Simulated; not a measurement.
# F12Cl2Rb4, PBE: a self-consistent calculation at fixed positions

Program: an electronic-structure code (development build), plane waves with its own PAW datasets. The cell is a slab in vacuum. It was generated, and needn't be a real material.

## Input

Lengths are in Å, energies in eV and positions fractional. Keys for the starting density, mixing and convergence are left out.

```yaml
crystal:
  lattice:
    - [6.344517, 0.0, 0.0]
    - [3.292975, 5.492414, 0.0]
    - [0.0, 0.0, 24.76084753]
  atoms:
    - { symbol: F, position: [0.437667, 0.059358, 0.42886432] }
    - { symbol: F, position: [0.750781, 0.397089, 0.63801886] }
    - { symbol: F, position: [0.306948, 0.296216, 0.36192175] }
    - { symbol: F, position: [0.633383, 0.629162, 0.56445682] }
    - { symbol: F, position: [0.91884, 0.275288, 0.36152272] }
    - { symbol: F, position: [0.239103, 0.610144, 0.56167368] }
    - { symbol: F, position: [0.050268, 0.037876, 0.42828125] }
    - { symbol: F, position: [0.355461, 0.371514, 0.64262731] }
    - { symbol: F, position: [0.052962, 0.427511, 0.44657536] }
    - { symbol: F, position: [0.365507, 0.787014, 0.63893235] }
    - { symbol: F, position: [0.300175, 0.929616, 0.36226891] }
    - { symbol: F, position: [0.593201, 0.283926, 0.56346888] }
    - { symbol: Cl, position: [0.156052, 0.214327, 0.39822134] }
    - { symbol: Cl, position: [0.525483, 0.473266, 0.60122153] }
    - { symbol: Rb, position: [0.519281, 0.509681, 0.45450316] }
    - { symbol: Rb, position: [0.852242, 0.858907, 0.65700979] }
    - { symbol: Rb, position: [0.851321, 0.826114, 0.34299021] }
    - { symbol: Rb, position: [0.149612, 0.168928, 0.5536137] }
kpoints:
  mp_grid: { grid: [4, 4, 1], shift: [0.0, 0.5, 0.0] }
magnetization:
  spin_polarized: false
scf:
  occupations: { method: fermi_dirac }
hamiltonian:
  pseudopotentials: { kind: paw }
  xc: pbe
basis:
  ecutwfc: 420
efield:
  axis: 3
  dipole_correction: true
```

## Result

- Free energy: -24910.2490 eV per cell, -1383.9027 eV per atom (its zero depends on the PAW datasets)
- Energy extrapolated to zero smearing: -24910.1065 eV per cell
- Valence electrons: 134
- k-points at the start of the run: 8
- Spin: not polarised

Electrons near each atom are the smooth valence density's integral over a sphere (radii in Å: F 0.96, Cl 1.28, Rb 1.40). The spheres may overlap, only waves up to 11 Å⁻¹ are summed, and the values aren't ionic charges.

| Atom | Electrons |
|---|---|
| F 1 | 6.78 |
| F 2 | 6.87 |
| F 3 | 6.85 |
| F 4 | 6.77 |
| F 5 | 6.83 |
| F 6 | 6.72 |
| F 7 | 6.77 |
| F 8 | 6.72 |
| F 9 | 6.78 |
| F 10 | 6.68 |
| F 11 | 6.73 |
| F 12 | 7.04 |
| Cl 13 | 8.61 |
| Cl 14 | 9.19 |
| Rb 15 | 7.44 |
| Rb 16 | 7.42 |
| Rb 17 | 7.42 |
| Rb 18 | 7.44 |

Long-wave Fourier components of the smooth valence density, as its integral over the cell times exp(-iG·r), in electrons:

| h k l | d, Å | Re | Im |
|---|---|---|---|
| 0 0 1 | 24.761 | -103 | 0.32 |
| 0 0 2 | 12.380 | 32.3 | -0.34 |
| 0 0 3 | 8.254 | 31.6 | 0.03 |
| 0 0 4 | 6.190 | -54.2 | 0.03 |
| 1 1 0 | 5.546 | 6.00 | -12.7 |
| 0 1 0 | 5.492 | -9.68 | -16.4 |
| 1 0 0 | 5.441 | -7.05 | -15.4 |
| 1 1 1 | 5.412 | -13.5 | 28.2 |
| 1 1 -1 | 5.412 | 1.95 | -3.44 |
| 0 1 1 | 5.362 | 0.82 | -1.16 |
| 0 1 -1 | 5.362 | 19.5 | 31.3 |
| 1 0 1 | 5.315 | -1.32 | -1.00 |
| 1 0 -1 | 5.315 | 15.4 | 28.9 |
| 1 1 2 | 5.061 | 15.4 | -32.9 |

This state isn't known to be the ground state.
